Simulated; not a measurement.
# In2P2, r2SCAN: a self-consistent calculation at fixed positions

Program: an electronic-structure code (development build), plane waves with its own PAW datasets. The cell is strained, with displaced atoms. It was generated, and needn't be a real material.

## Input

Lengths are in Å, energies in eV and positions fractional. Keys for the starting density, mixing and convergence are left out.

```yaml
crystal:
  lattice:
    - [-2.915366, 6.14732, 2.891346]
    - [2.892513, 0.014035, 2.840422]
    - [2.884794, 3.047496, 0.021755]
  atoms:
    - { symbol: In, position: [0.005409, 0.991144, 0.994951] }
    - { symbol: In, position: [0.505494, 0.510879, 0.986935] }
    - { symbol: P, position: [0.130094, 0.373829, 0.25313] }
    - { symbol: P, position: [0.631088, 0.890272, 0.23166] }
kpoints:
  mp_grid: { grid: [3, 5, 5], shift: [0.5, 0.0, 0.5] }
magnetization:
  spin_polarized: false
scf:
  occupations: { method: fermi_dirac }
  lower_state_search: "off"
hamiltonian:
  pseudopotentials: { kind: paw }
  xc: r2scan
basis:
  ecutwfc: 500
```

## Result

- Free energy: -12743.4039 eV per cell, -3185.8510 eV per atom (its zero depends on the PAW datasets)
- Energy extrapolated to zero smearing: -12743.4039 eV per cell
- Valence electrons: 36
- k-points at the start of the run: 38
- Spin: not polarised

Electrons near each atom are the smooth valence density's integral over a sphere (radii in Å: In 1.40, P 1.39). The spheres may overlap, only waves up to 11 Å⁻¹ are summed, and the values aren't ionic charges.

| Atom | Electrons |
|---|---|
| In 1 | 11.57 |
| In 2 | 11.56 |
| P 3 | 4.61 |
| P 4 | 4.61 |

Long-wave Fourier components of the smooth valence density, as its integral over the cell times exp(-iG·r), in electrons:

| h k l | d, Å | Re | Im |
|---|---|---|---|
| 1 0 0 | 6.812 | 0.02 | 0.02 |
| 1 0 1 | 3.619 | -0.23 | -0.21 |
| 0 1 1 | 3.499 | 0.03 | 0.67 |
| 0 1 0 | 3.441 | 0.17 | 0.86 |
| 2 0 0 | 3.406 | 16.3 | -5.82 |
| 1 1 1 | 3.389 | 16.8 | 4.90 |
| 1 -1 0 | 3.368 | 16.5 | 4.13 |
| 0 0 1 | 3.357 | 16.7 | -3.61 |
| 2 0 1 | 3.057 | 11.5 | -0.09 |
| 1 -1 -1 | 2.894 | 11.3 | -1.12 |
| 1 1 0 | 2.842 | 11.3 | -0.34 |
| 2 -1 0 | 2.721 | 0.03 | -0.94 |
| 2 1 1 | 2.716 | 0.03 | 0.49 |
| 1 0 -1 | 2.633 | -0.08 | 0.48 |

This state isn't known to be the ground state.
